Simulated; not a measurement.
# Ba2Zn2Sb2, a composed functional: a self-consistent calculation at fixed positions

Program: an electronic-structure code (development build), plane waves with its own PAW datasets. The cell is a known structure type with other elements put in, at an estimated volume. It was generated, and needn't be a real material.

## Input

Lengths are in Å, energies in eV and positions fractional. Keys for the starting density, mixing and convergence are left out.

```yaml
crystal:
  lattice:
    - [4.546585, 0.0, 0.0]
    - [-2.273292, 3.937463, 0.0]
    - [0.0, 0.0, 10.515229]
  atoms:
    - { symbol: Ba, position: [0.0, 0.0, 0.0] }
    - { symbol: Ba, position: [0.0, 0.0, 0.5] }
    - { symbol: Zn, position: [0.3333, 0.6667, 0.75] }
    - { symbol: Zn, position: [0.6666, 0.3333, 0.25] }
    - { symbol: Sb, position: [0.3333, 0.6667, 0.25] }
    - { symbol: Sb, position: [0.6666, 0.3333, 0.75] }
kpoints:
  mp_grid: { grid: [5, 5, 2], shift: [0.0, 0.0, 0.0] }
magnetization:
  spin_polarized: false
scf:
  occupations: { method: fermi_dirac, width: 0.0125 }
  lower_state_search: "off"
hamiltonian:
  pseudopotentials: { kind: paw }
  xc:
    exchange: { pbe: { weight: 1.0, kappa: 0.768, mu: 0.1394 } }
    correlation: lyp
basis:
  ecutwfc: 420
```

## Result

- Free energy: -31113.6567 eV per cell, -5185.6094 eV per atom (its zero depends on the PAW datasets)
- Energy extrapolated to zero smearing: -31113.6555 eV per cell
- Valence electrons: 74
- k-points at the start of the run: 18
- Spin: not polarised

Electrons near each atom are the smooth valence density's integral over a sphere (radii in Å: Ba 1.40, Zn 1.40, Sb 1.40). The spheres may overlap, only waves up to 11 Å⁻¹ are summed, and the values aren't ionic charges.

| Atom | Electrons |
|---|---|
| Ba 1 | 7.38 |
| Ba 2 | 7.38 |
| Zn 3 | 11.27 |
| Zn 4 | 11.27 |
| Sb 5 | 13.25 |
| Sb 6 | 13.25 |

Long-wave Fourier components of the smooth valence density, as its integral over the cell times exp(-iG·r), in electrons:

| h k l | d, Å | Re | Im |
|---|---|---|---|
| 0 0 2 | 5.258 | -32.4 | 0.00 |
| 0 1 0 | 3.938 | -10.3 | 0.00 |
| 1 0 0 | 3.938 | -10.3 | -0.01 |
| 1 -1 0 | 3.938 | -10.3 | -0.01 |
| 0 1 1 | 3.687 | 1.82 | 0.00 |
| 0 1 -1 | 3.687 | -1.82 | 0.00 |
| 1 0 1 | 3.687 | -1.82 | 0.00 |
| 1 0 -1 | 3.687 | 1.82 | 0.00 |
| 1 -1 1 | 3.687 | 1.82 | 0.00 |
| 1 -1 -1 | 3.687 | -1.82 | 0.00 |
| 0 1 2 | 3.152 | 25.4 | 0.00 |
| 0 1 -2 | 3.152 | 25.4 | 0.00 |
| 1 0 2 | 3.152 | 25.4 | 0.01 |
| 1 0 -2 | 3.152 | 25.4 | 0.01 |

This state isn't known to be the ground state.
